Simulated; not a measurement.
# Ca10Hg6, PBEsol: a self-consistent calculation at fixed positions

Program: an electronic-structure code (development build), plane waves with its own PAW datasets. The cell is a slab in vacuum. It was generated, and needn't be a real material.

## Input

Lengths are in Å, energies in eV and positions fractional. Keys for the starting density, mixing and convergence are left out.

```yaml
crystal:
  lattice:
    - [8.215326, 0.0, 0.0]
    - [4.178172, -8.487517, 0.0]
    - [0.0, 0.0, 23.72227042]
  atoms:
    - { symbol: Ca, position: [0.774735, 0.76587, 0.37906146] }
    - { symbol: Ca, position: [0.263611, 0.825257, 0.42980818] }
    - { symbol: Ca, position: [0.309524, 0.083347, 0.57573734] }
    - { symbol: Ca, position: [0.864145, 0.989396, 0.52889745] }
    - { symbol: Ca, position: [0.61719, 0.44478, 0.43892148] }
    - { symbol: Ca, position: [0.077636, 0.527019, 0.48896646] }
    - { symbol: Ca, position: [0.812653, 0.771108, 0.64168691] }
    - { symbol: Ca, position: [0.325668, 0.698592, 0.58583754] }
    - { symbol: Ca, position: [0.823859, 0.391522, 0.57630963] }
    - { symbol: Ca, position: [0.430958, 0.133744, 0.43617238] }
    - { symbol: Hg, position: [0.245104, 0.500041, 0.35831309] }
    - { symbol: Hg, position: [0.619266, 0.771381, 0.50968395] }
    - { symbol: Hg, position: [0.850891, 0.050621, 0.39239107] }
    - { symbol: Hg, position: [0.15616, 0.456885, 0.61816053] }
    - { symbol: Hg, position: [0.031891, 0.202481, 0.47003287] }
    - { symbol: Hg, position: [0.496625, 0.31037, 0.54618316] }
kpoints:
  mp_grid: { grid: [3, 2, 1], shift: [0.5, 0.0, 0.0] }
magnetization:
  spin_polarized: false
scf:
  occupations: { method: fermi_dirac }
  lower_state_search: "off"
hamiltonian:
  pseudopotentials: { kind: paw }
  xc: pbesol
efield:
  axis: 3
  dipole_correction: true
basis:
  ecutwfc: 420
```

## Result

- Free energy: -99946.4215 eV per cell, -6246.6513 eV per atom (its zero depends on the PAW datasets)
- Energy extrapolated to zero smearing: -99946.1345 eV per cell
- Valence electrons: 220
- k-points at the start of the run: 4
- Spin: not polarised

Electrons near each atom are the smooth valence density's integral over a sphere (radii in Å: Ca 1.40, Hg 1.40). The spheres may overlap, only waves up to 11 Å⁻¹ are summed, and the values aren't ionic charges.

| Atom | Electrons |
|---|---|
| Ca 1 | 8.33 |
| Ca 2 | 8.34 |
| Ca 3 | 8.35 |
| Ca 4 | 8.36 |
| Ca 5 | 8.34 |
| Ca 6 | 8.36 |
| Ca 7 | 8.31 |
| Ca 8 | 8.33 |
| Ca 9 | 8.38 |
| Ca 10 | 8.37 |
| Hg 11 | 18.50 |
| Hg 12 | 18.57 |
| Hg 13 | 18.57 |
| Hg 14 | 18.59 |
| Hg 15 | 18.63 |
| Hg 16 | 18.61 |

Long-wave Fourier components of the smooth valence density, as its integral over the cell times exp(-iG·r), in electrons:

| h k l | d, Å | Re | Im |
|---|---|---|---|
| 0 0 1 | 23.722 | -187 | -6.91 |
| 0 0 2 | 11.861 | 107 | 7.68 |
| 0 1 0 | 8.488 | -16.2 | -11.3 |
| 0 1 1 | 7.991 | 8.28 | 2.10 |
| 0 1 -1 | 7.991 | 9.41 | 24.4 |
| 0 0 3 | 7.907 | -23.9 | -1.12 |
| 1 1 0 | 7.419 | -11.8 | 27.4 |
| 1 0 0 | 7.371 | 7.60 | -5.94 |
| 1 1 1 | 7.081 | 15.5 | -31.6 |
| 1 1 -1 | 7.081 | 0.26 | 2.71 |
| 1 0 1 | 7.039 | 0.67 | -1.76 |
| 1 0 -1 | 7.039 | -6.04 | 5.30 |
| 0 1 2 | 6.902 | 6.93 | 4.25 |
| 0 1 -2 | 6.902 | 7.31 | -37.4 |

This state isn't known to be the ground state.
